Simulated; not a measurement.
# Cl2B6Pr4, PBE: a self-consistent calculation at fixed positions

Program: an electronic-structure code (development build), plane waves with its own PAW datasets. The cell is strained, with displaced atoms. It was generated, and needn't be a real material.

## Input

Lengths are in Å, energies in eV and positions fractional. Keys for the starting density, mixing and convergence are left out.

```yaml
crystal:
  lattice:
    - [3.915946, 0.038379, -0.040538]
    - [-1.924736, 3.354873, -0.010549]
    - [-0.160349, -0.140758, 15.362984]
  atoms:
    - { symbol: Cl, position: [0.010144, 0.923326, 0.504319] }
    - { symbol: Cl, position: [0.947355, 0.968356, 0.010801] }
    - { symbol: B, position: [0.719816, 0.811017, 0.246795] }
    - { symbol: B, position: [0.75733, 0.588823, 0.75254] }
    - { symbol: B, position: [0.149713, 0.860038, 0.259097] }
    - { symbol: B, position: [0.390238, 0.210172, 0.746294] }
    - { symbol: B, position: [0.125887, 0.293537, 0.255598] }
    - { symbol: B, position: [0.885705, 0.205818, 0.758982] }
    - { symbol: Pr, position: [0.678721, 0.344435, 0.388161] }
    - { symbol: Pr, position: [0.296402, 0.696817, 0.853674] }
    - { symbol: Pr, position: [0.724022, 0.394923, 0.125173] }
    - { symbol: Pr, position: [0.252314, 0.576421, 0.629249] }
kpoints:
  mp_grid: { grid: [5, 5, 2], shift: [0.0, 0.5, 0.5] }
magnetization:
  spin_polarized: false
scf:
  occupations: { method: fermi_dirac }
  lower_state_search: "off"
hamiltonian:
  pseudopotentials: { kind: paw }
  xc: pbe
basis:
  ecutwfc: 420
```

## Result

- Free energy: -30834.3937 eV per cell, -2569.5328 eV per atom (its zero depends on the PAW datasets)
- Energy extrapolated to zero smearing: -30833.6516 eV per cell
- Valence electrons: 84
- k-points at the start of the run: 25
- Spin: not polarised

Electrons near each atom are the smooth valence density's integral over a sphere (radii in Å: Cl 1.28, B 1.15, Pr 1.40). The spheres may overlap, only waves up to 11 Å⁻¹ are summed, and the values aren't ionic charges.

| Atom | Electrons |
|---|---|
| Cl 1 | 6.36 |
| Cl 2 | 6.30 |
| B 3 | 3.05 |
| B 4 | 3.33 |
| B 5 | 3.05 |
| B 6 | 3.31 |
| B 7 | 2.91 |
| B 8 | 3.05 |
| Pr 9 | 10.53 |
| Pr 10 | 10.75 |
| Pr 11 | 10.58 |
| Pr 12 | 10.61 |

Long-wave Fourier components of the smooth valence density, as its integral over the cell times exp(-iG·r), in electrons:

| h k l | d, Å | Re | Im |
|---|---|---|---|
| 0 0 1 | 15.359 | -1.82 | 1.83 |
| 0 0 2 | 7.679 | -5.62 | -1.08 |
| 0 0 3 | 5.120 | -3.42 | -5.95 |
| 0 0 4 | 3.840 | -8.48 | -3.28 |
| 1 0 0 | 3.415 | 3.87 | 1.42 |
| 0 1 0 | 3.373 | -8.72 | 1.41 |
| 1 -1 0 | 3.358 | -4.61 | -4.01 |
| 1 0 -1 | 3.353 | -15.6 | 3.57 |
| 1 0 1 | 3.314 | 15.6 | 1.76 |
| 0 1 -1 | 3.307 | 11.8 | 3.67 |
| 1 -1 -1 | 3.286 | 12.1 | 4.40 |
| 0 1 1 | 3.282 | -7.42 | 0.03 |
| 1 -1 1 | 3.275 | -12.6 | -1.69 |
| 1 0 -2 | 3.152 | 5.24 | 6.40 |

This state isn't known to be the ground state.
